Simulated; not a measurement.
# Tl4Sn4Sm4, r2SCAN: a self-consistent calculation at fixed positions

Program: an electronic-structure code (development build), plane waves with its own PAW datasets. The cell is a known structure type with other elements put in, at an estimated volume. It was generated, and needn't be a real material.

## Input

Lengths are in Å, energies in eV and positions fractional. Keys for the starting density, mixing and convergence are left out.

```yaml
crystal:
  lattice:
    - [7.714764, 0.0, 0.0]
    - [0.0, 4.979826, 0.0]
    - [0.0, 0.0, 8.562302]
  atoms:
    - { symbol: Tl, position: [0.302, 0.25, 0.4256] }
    - { symbol: Tl, position: [0.198, 0.75, 0.9256] }
    - { symbol: Tl, position: [0.802, 0.25, 0.0744] }
    - { symbol: Tl, position: [0.698, 0.75, 0.5744] }
    - { symbol: Sn, position: [0.708, 0.25, 0.436] }
    - { symbol: Sn, position: [0.792, 0.75, 0.936] }
    - { symbol: Sn, position: [0.208, 0.25, 0.064] }
    - { symbol: Sn, position: [0.292, 0.75, 0.564] }
    - { symbol: Sm, position: [0.987, 0.25, 0.697] }
    - { symbol: Sm, position: [0.513, 0.75, 0.197] }
    - { symbol: Sm, position: [0.487, 0.25, 0.803] }
    - { symbol: Sm, position: [0.013, 0.75, 0.303] }
kpoints:
  mp_grid: { grid: [3, 4, 2], shift: [0.0, 0.0, 0.5] }
magnetization:
  spin_polarized: false
scf:
  occupations: { method: methfessel_paxton, width: 0.0597 }
hamiltonian:
  pseudopotentials: { kind: paw }
  xc: r2scan
basis:
  ecutwfc: 500
```

## Result

- Free energy: -103005.0873 eV per cell, -8583.7573 eV per atom (its zero depends on the PAW datasets)
- Energy extrapolated to zero smearing: -103005.0931 eV per cell
- Valence electrons: 172
- k-points at the start of the run: 6
- Spin: not polarised

Electrons near each atom are the smooth valence density's integral over a sphere (radii in Å: Tl 1.40, Sn 1.40, Sm 1.40). The spheres may overlap, only waves up to 11 Å⁻¹ are summed, and the values aren't ionic charges.

| Atom | Electrons |
|---|---|
| Tl 1 | 11.47 |
| Tl 2 | 11.47 |
| Tl 3 | 11.47 |
| Tl 4 | 11.47 |
| Sn 5 | 12.38 |
| Sn 6 | 12.38 |
| Sn 7 | 12.38 |
| Sn 8 | 12.38 |
| Sm 9 | 13.69 |
| Sm 10 | 13.69 |
| Sm 11 | 13.69 |
| Sm 12 | 13.69 |

Long-wave Fourier components of the smooth valence density, as its integral over the cell times exp(-iG·r), in electrons:

| h k l | d, Å | Re | Im |
|---|---|---|---|
| 1 0 1 | 5.731 | 6.50 | 0.00 |
| 1 0 -1 | 5.731 | 6.50 | 0.00 |
| 0 1 1 | 4.305 | 9.75 | 0.00 |
| 0 1 -1 | 4.305 | -9.75 | 0.00 |
| 0 0 2 | 4.281 | 15.5 | 0.00 |
| 2 0 0 | 3.857 | -19.7 | 0.00 |
| 1 1 1 | 3.759 | -6.84 | 0.00 |
| 1 1 -1 | 3.759 | -6.84 | 0.00 |
| 1 -1 1 | 3.759 | 6.84 | 0.00 |
| 1 -1 -1 | 3.759 | 6.84 | 0.00 |
| 1 0 2 | 3.743 | 1.18 | 0.00 |
| 1 0 -2 | 3.743 | -1.18 | 0.00 |
| 2 0 1 | 3.517 | -4.54 | 0.00 |
| 2 0 -1 | 3.517 | 4.54 | 0.00 |

This state isn't known to be the ground state.
